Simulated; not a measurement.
# BaF6Cr, LDA +U with spin-orbit coupling: a self-consistent calculation at fixed positions

Program: an electronic-structure code (development build), plane waves with its own PAW datasets. The cell is strained, with displaced atoms. It was generated, and needn't be a real material.

## Input

Lengths are in Å, energies in eV and positions fractional. Keys for the starting density, mixing and convergence are left out.

```yaml
crystal:
  lattice:
    - [3.742669, 2.16935, 2.433561]
    - [-3.709138, 2.103838, 2.440172]
    - [-0.039969, -4.299969, 2.46068]
  atoms:
    - { symbol: Ba, position: [0.504078, 0.504886, 0.522081] }
    - { symbol: F, position: [0.217122, 0.865118, 0.288111] }
    - { symbol: F, position: [0.236438, 0.302121, 0.892335] }
    - { symbol: F, position: [0.908581, 0.299086, 0.25977] }
    - { symbol: F, position: [0.821333, 0.117988, 0.743424] }
    - { symbol: F, position: [0.087721, 0.684069, 0.756296] }
    - { symbol: F, position: [0.741435, 0.740913, 0.123315] }
    - { symbol: Cr, position: [0.985075, 0.975251, 0.028056], spin: 3, spin_axis: [-0.0658, -0.1505, -0.98642] }
kpoints:
  mp_grid: { grid: [4, 4, 4], shift: [0.0, 0.0, 0.0] }
magnetization:
  noncollinear: true
  spin_orbit: true
scf:
  occupations: { method: cold, width: 0.2182 }
hamiltonian:
  pseudopotentials: { kind: paw_fr }
  xc: lda
  hubbard:
    projectors: all-electron-ortho-atomic
    sites: [{ species: Cr, l: d, u_eff: 1.36 }]
basis:
  ecutwfc: 420
```

## Result

- Free energy: -13874.2526 eV per cell, -1734.2816 eV per atom (its zero depends on the PAW datasets)
- Energy extrapolated to zero smearing: -13874.2630 eV per cell
- Valence electrons: 66
- k-points at the start of the run: 64
- Spin: spinor wavefunctions
- Total spin moment of the cell: about (-1.0, 0.3, -1.7) μB

Electrons near each atom are the smooth valence density's integral over a sphere (radii in Å: Ba 1.40, F 0.96, Cr 1.40). The spheres may overlap, only waves up to 11 Å⁻¹ are summed, and the values aren't ionic charges. The spin moments are the program's own, under a smooth weight round each atom that overlaps its neighbours', so an atom can show some of a neighbour's spin and they needn't add up to the total.

| Atom | Electrons | Spin moment (x, y, z), μB |
|---|---|---|
| Ba 1 | 7.28 | 0.00, 0.00, 0.00 |
| F 2 | 6.69 | -0.08, 0.03, -0.14 |
| F 3 | 6.64 | -0.01, 0.00, -0.01 |
| F 4 | 6.64 | -0.04, 0.01, -0.08 |
| F 5 | 6.68 | -0.07, 0.02, -0.12 |
| F 6 | 6.63 | -0.03, 0.01, -0.05 |
| F 7 | 6.73 | -0.12, 0.03, -0.20 |
| Cr 8 | 14.90 | -0.87, 0.26, -1.56 |

Eigenvalues of the Hubbard occupation matrices (spin and orbital together):

- Cr 8 3d: 0.15 0.19 0.19 0.28 0.30 0.33 0.36 0.37 0.94 0.99

Long-wave Fourier components of the smooth valence density, as its integral over the cell times exp(-iG·r), in electrons:

| h k l | d, Å | Re | Im |
|---|---|---|---|
| 0 0 1 | 4.855 | 12.8 | -1.35 |
| 1 0 0 | 4.851 | 20.4 | 0.77 |
| 0 1 0 | 4.817 | 6.99 | 2.40 |
| 1 0 -1 | 3.747 | 11.0 | 1.65 |
| 1 -1 0 | 3.725 | 11.5 | 3.10 |
| 0 1 -1 | 3.690 | 6.50 | 4.26 |
| 0 1 1 | 3.201 | 15.1 | -2.29 |
| 1 0 1 | 3.185 | 15.9 | 0.87 |
| 1 1 0 | 3.176 | 14.2 | 2.36 |
| 1 -1 -1 | 2.976 | 18.5 | 2.03 |
| 1 1 -1 | 2.939 | 12.0 | 4.99 |
| 1 -1 1 | 2.935 | 9.88 | 1.16 |
| 1 1 1 | 2.445 | -17.0 | 2.71 |
| 0 0 2 | 2.428 | -7.83 | -0.65 |

This state isn't known to be the ground state.
